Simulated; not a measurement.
# TiS2, a composed functional: a self-consistent calculation at fixed positions

Program: an electronic-structure code (development build), plane waves with its own PAW datasets. The cell is a known structure type with other elements put in, then strained and with its atoms displaced. It was generated, and needn't be a real material.

## Input

Lengths are in Å, energies in eV and positions fractional. Keys for the starting density, mixing and convergence are left out.

```yaml
crystal:
  lattice:
    - [3.344816, -0.025265, 0.018248]
    - [-1.694289, 2.96596, -0.016729]
    - [0.030964, -0.0149, 5.589354]
  atoms:
    - { symbol: Ti, position: [0.052475, 0.058271, 0.977039] }
    - { symbol: S, position: [0.363655, 0.731145, 0.258756] }
    - { symbol: S, position: [0.725139, 0.387078, 0.754432] }
kpoints:
  mp_grid: { grid: [6, 6, 3], shift: [0.5, 0.0, 0.0] }
magnetization:
  spin_polarized: false
scf:
  occupations: { method: fermi_dirac, width: 0.1149 }
hamiltonian:
  pseudopotentials: { kind: paw }
  xc: { exchange: { slater: 0.39, b88: 0.61 }, correlation: pbesol }
basis:
  ecutwfc: 420
```

## Result

- Free energy: -4257.5940 eV per cell, -1419.1980 eV per atom (its zero depends on the PAW datasets)
- Energy extrapolated to zero smearing: -4257.5837 eV per cell
- Valence electrons: 24
- k-points at the start of the run: 54
- Spin: not polarised

Electrons near each atom are the smooth valence density's integral over a sphere (radii in Å: Ti 1.40, S 1.32). The spheres may overlap, only waves up to 11 Å⁻¹ are summed, and the values aren't ionic charges.

| Atom | Electrons |
|---|---|
| Ti 1 | 11.24 |
| S 2 | 5.25 |
| S 3 | 5.49 |

Long-wave Fourier components of the smooth valence density, as its integral over the cell times exp(-iG·r), in electrons:

| h k l | d, Å | Re | Im |
|---|---|---|---|
| 0 0 1 | 5.589 | 9.83 | 1.41 |
| 0 1 0 | 2.953 | 4.44 | -1.70 |
| 1 -1 0 | 2.929 | 4.09 | -0.04 |
| 1 0 0 | 2.892 | 4.66 | -1.70 |
| 0 0 2 | 2.795 | 2.00 | 2.35 |
| 0 1 -1 | 2.616 | 2.27 | -2.00 |
| 1 -1 1 | 2.607 | 9.41 | 1.27 |
| 0 1 1 | 2.606 | 9.41 | -2.83 |
| 1 -1 -1 | 2.582 | 3.23 | -1.10 |
| 1 0 1 | 2.576 | 2.92 | -0.07 |
| 1 0 -1 | 2.561 | 8.92 | -3.64 |
| 0 1 -2 | 2.035 | 4.59 | -3.15 |
| 1 -1 2 | 2.034 | 5.77 | 1.63 |
| 0 1 2 | 2.025 | 5.70 | -0.73 |

This state isn't known to be the ground state.
